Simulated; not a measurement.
# Na2Co2S2, PBE: a self-consistent calculation at fixed positions

Program: an electronic-structure code (development build), plane waves with its own PAW datasets. The cell is a known structure type with other elements put in, then strained and with its atoms displaced. It was generated, and needn't be a real material.

## Input

Lengths are in Å, energies in eV and positions fractional. Keys for the starting density, mixing and convergence are left out.

```yaml
crystal:
  lattice:
    - [2.471705, 4.353505, -0.20149]
    - [-2.304671, 4.257067, 0.017013]
    - [-0.358851, -0.17492, 8.193607]
  atoms:
    - { symbol: Na, position: [0.009924, 0.090458, 0.029437] }
    - { symbol: Na, position: [0.95646, 0.924515, 0.481042] }
    - { symbol: Co, position: [0.687952, 0.649631, 0.253017] }
    - { symbol: Co, position: [0.311355, 0.425644, 0.728831] }
    - { symbol: S, position: [0.317376, 0.393715, 0.193449] }
    - { symbol: S, position: [0.723112, 0.620514, 0.775218] }
kpoints:
  mp_grid: { grid: [4, 5, 3], shift: [0.5, 0.0, 0.5] }
magnetization:
  spin_polarized: false
scf:
  occupations: { method: fermi_dirac }
  lower_state_search: "off"
hamiltonian:
  pseudopotentials: { kind: paw }
  xc: pbe
basis:
  ecutwfc: 420
```

## Result

- Free energy: -15025.0998 eV per cell, -2504.1833 eV per atom (its zero depends on the PAW datasets)
- Energy extrapolated to zero smearing: -15024.7439 eV per cell
- Valence electrons: 64
- k-points at the start of the run: 30
- Spin: not polarised

Electrons near each atom are the smooth valence density's integral over a sphere (radii in Å: Na 1.40, Co 1.39, S 1.32). The spheres may overlap, only waves up to 11 Å⁻¹ are summed, and the values aren't ionic charges.

| Atom | Electrons |
|---|---|
| Na 1 | 8.20 |
| Na 2 | 8.17 |
| Co 3 | 15.88 |
| Co 4 | 15.87 |
| S 5 | 5.04 |
| S 6 | 5.05 |

Long-wave Fourier components of the smooth valence density, as its integral over the cell times exp(-iG·r), in electrons:

| h k l | d, Å | Re | Im |
|---|---|---|---|
| 0 0 1 | 8.164 | 0.23 | -2.40 |
| 1 1 0 | 4.300 | -0.56 | 3.31 |
| 1 0 0 | 4.231 | 1.37 | 1.84 |
| 0 1 0 | 4.101 | -14.4 | 4.77 |
| 0 0 2 | 4.082 | -20.5 | -5.47 |
| 1 0 -1 | 3.917 | -18.7 | -0.29 |
| 1 1 -1 | 3.869 | 19.6 | -13.3 |
| 0 1 1 | 3.751 | 12.5 | -12.7 |
| 1 1 1 | 3.743 | -19.2 | -6.62 |
| 1 0 1 | 3.614 | 19.3 | -2.68 |
| 0 1 -1 | 3.584 | -12.3 | -0.98 |
| 1 0 -2 | 3.093 | 29.8 | -0.44 |
| 1 1 -2 | 3.022 | 15.6 | 0.38 |
| 0 1 2 | 2.979 | 26.9 | -2.74 |

This state isn't known to be the ground state.
